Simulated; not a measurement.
# CaF6Cr, a composed functional: a self-consistent calculation at fixed positions

Program: an electronic-structure code (development build), plane waves with its own PAW datasets. The cell is a known structure type with other elements put in, then strained and with its atoms displaced. It was generated, and needn't be a real material.

## Input

Lengths are in Å, energies in eV and positions fractional. Keys for the starting density, mixing and convergence are left out.

```yaml
crystal:
  lattice:
    - [3.40489, 2.044916, 2.17933]
    - [-3.370901, 2.034076, 2.136241]
    - [0.007608, -3.944076, 2.036757]
  atoms:
    - { symbol: Ca, position: [0.472214, 0.518789, 0.518185] }
    - { symbol: F, position: [0.250307, 0.881821, 0.278401] }
    - { symbol: F, position: [0.272089, 0.269985, 0.909848] }
    - { symbol: F, position: [0.876726, 0.285375, 0.287512] }
    - { symbol: F, position: [0.714516, 0.119961, 0.700671] }
    - { symbol: F, position: [0.117196, 0.725563, 0.676234] }
    - { symbol: F, position: [0.719319, 0.747144, 0.110559] }
    - { symbol: Cr, position: [0.996404, 0.974962, 0.969033] }
kpoints:
  mp_grid: { grid: [4, 4, 4], shift: [0.5, 0.5, 0.0] }
magnetization:
  spin_polarized: false
scf:
  occupations: { method: fermi_dirac }
  lower_state_search: "off"
hamiltonian:
  pseudopotentials: { kind: paw }
  xc: { exchange: { pbe: 0.69, rpbe: 0.31 }, correlation: pbe }
total_charge: -2
basis:
  ecutwfc: 420
```

## Result

- Free energy: -10037.1683 eV per cell, -1254.6460 eV per atom (its zero depends on the PAW datasets)
- Energy extrapolated to zero smearing: -10037.0104 eV per cell
- Valence electrons: 68
- k-points at the start of the run: 32
- Spin: not polarised

Electrons near each atom are the smooth valence density's integral over a sphere (radii in Å: Ca 1.40, F 0.96, Cr 1.40). The spheres may overlap, only waves up to 11 Å⁻¹ are summed, and the values aren't ionic charges.

| Atom | Electrons |
|---|---|
| Ca 1 | 8.69 |
| F 2 | 6.87 |
| F 3 | 6.85 |
| F 4 | 6.80 |
| F 5 | 6.84 |
| F 6 | 6.90 |
| F 7 | 6.85 |
| Cr 8 | 16.08 |

Long-wave Fourier components of the smooth valence density, as its integral over the cell times exp(-iG·r), in electrons:

| h k l | d, Å | Re | Im |
|---|---|---|---|
| 1 0 0 | 4.392 | 9.96 | -0.94 |
| 0 1 0 | 4.337 | 10.0 | 2.69 |
| 0 0 1 | 4.265 | 6.77 | 1.64 |
| 1 0 -1 | 3.440 | 8.89 | 0.81 |
| 0 1 -1 | 3.432 | 10.5 | -1.48 |
| 1 -1 0 | 3.388 | 9.27 | -0.14 |
| 1 1 0 | 2.853 | 16.0 | 2.80 |
| 1 0 1 | 2.783 | 13.1 | 0.88 |
| 0 1 1 | 2.759 | 15.0 | 0.81 |
| 1 1 -1 | 2.749 | 10.1 | -1.80 |
| 1 -1 1 | 2.661 | 16.5 | 0.38 |
| 1 -1 -1 | 2.644 | 16.7 | -3.21 |
| 2 0 0 | 2.196 | -5.04 | -0.60 |
| 0 2 0 | 2.168 | -5.22 | 2.82 |

This state isn't known to be the ground state.
